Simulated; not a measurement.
# Br12Co2Bi2, r2SCAN: a self-consistent calculation at fixed positions

Program: an electronic-structure code (development build), plane waves with its own PAW datasets. The cell is a known structure type with other elements put in, at an estimated volume. It was generated, and needn't be a real material.

## Input

Lengths are in Å, energies in eV and positions fractional. Keys for the starting density, mixing and convergence are left out.

```yaml
crystal:
  lattice:
    - [7.576726, 0.0, 0.0]
    - [-1.247407, 7.486313, 0.0]
    - [-2.100554, -2.733737, 8.950809]
  atoms:
    - { symbol: Br, position: [0.816, 0.6264, 0.29104] }
    - { symbol: Br, position: [0.184, 0.3736, 0.70896] }
    - { symbol: Co, position: [0.7237, 0.3188, 0.1563], spin: 3.0 }
    - { symbol: Co, position: [0.2763, 0.6812, 0.8437], spin: -3.0 }
    - { symbol: Bi, position: [0.47712, 0.80311, 0.29582] }
    - { symbol: Bi, position: [0.52288, 0.19689, 0.70418] }
    - { symbol: Br, position: [0.2954, 0.54157, 0.36163] }
    - { symbol: Br, position: [0.7046, 0.45843, 0.63837] }
    - { symbol: Br, position: [0.4167, 0.24439, 0.04765] }
    - { symbol: Br, position: [0.5833, 0.75561, 0.95235] }
    - { symbol: Br, position: [0.82154, 0.15176, 0.30762] }
    - { symbol: Br, position: [0.17846, 0.84824, 0.69238] }
    - { symbol: Br, position: [0.85869, 0.26259, 0.96277] }
    - { symbol: Br, position: [0.14131, 0.73741, 0.03723] }
    - { symbol: Br, position: [0.70409, 0.93496, 0.59195] }
    - { symbol: Br, position: [0.29591, 0.06504, 0.40805] }
kpoints:
  mp_grid: { grid: [3, 3, 2], shift: [0.0, 0.0, 0.0] }
magnetization:
  spin_polarized: true
scf:
  occupations: { method: fermi_dirac, width: 0.1284 }
hamiltonian:
  pseudopotentials: { kind: paw }
  xc: r2scan
basis:
  ecutwfc: 500
```

## Result

- Free energy: -68609.0297 eV per cell, -4288.0644 eV per atom (its zero depends on the PAW datasets)
- Energy extrapolated to zero smearing: -68608.8725 eV per cell
- Valence electrons: 148
- k-points at the start of the run: 10
- Spin: collinear
- Total spin moment of the cell: about 0.0 μB

Electrons near each atom are the smooth valence density's integral over a sphere (radii in Å: Br 1.40, Co 1.39, Bi 1.40). The spheres may overlap, only waves up to 11 Å⁻¹ are summed, and the values aren't ionic charges. The spin moments are the program's own, from other spheres that don't overlap.

| Atom | Electrons | Spin moment, μB |
|---|---|---|
| Br 1 | 6.12 | 0.13 |
| Br 2 | 6.12 | -0.13 |
| Co 3 | 16.70 | 2.62 |
| Co 4 | 16.70 | -2.62 |
| Bi 5 | 12.62 | 0.00 |
| Bi 6 | 12.62 | 0.00 |
| Br 7 | 6.11 | 0.00 |
| Br 8 | 6.11 | 0.00 |
| Br 9 | 6.12 | 0.18 |
| Br 10 | 6.12 | -0.18 |
| Br 11 | 6.13 | 0.17 |
| Br 12 | 6.13 | -0.17 |
| Br 13 | 6.12 | 0.13 |
| Br 14 | 6.12 | -0.13 |
| Br 15 | 6.10 | 0.00 |
| Br 16 | 6.10 | 0.00 |

Long-wave Fourier components of the smooth valence density, as its integral over the cell times exp(-iG·r), in electrons:

| h k l | d, Å | Re | Im |
|---|---|---|---|
| 0 0 1 | 8.951 | 8.23 | 0.00 |
| 1 0 0 | 7.194 | -30.3 | 0.00 |
| 0 1 0 | 7.160 | -7.48 | 0.00 |
| 0 1 -1 | 6.612 | -9.37 | 0.00 |
| 1 0 -1 | 6.540 | -20.2 | 0.00 |
| 1 -1 0 | 5.785 | -39.9 | 0.00 |
| 1 0 1 | 4.986 | 25.8 | 0.00 |
| 0 1 1 | 4.932 | -14.6 | 0.00 |
| 1 -1 1 | 4.899 | -11.8 | 0.00 |
| 1 1 -1 | 4.838 | 42.4 | 0.00 |
| 1 -1 -1 | 4.819 | -17.0 | 0.00 |
| 1 1 0 | 4.575 | 25.2 | 0.00 |
| 0 0 2 | 4.475 | -25.7 | 0.00 |
| 0 1 -2 | 4.419 | 38.3 | 0.00 |

This state isn't known to be the ground state.
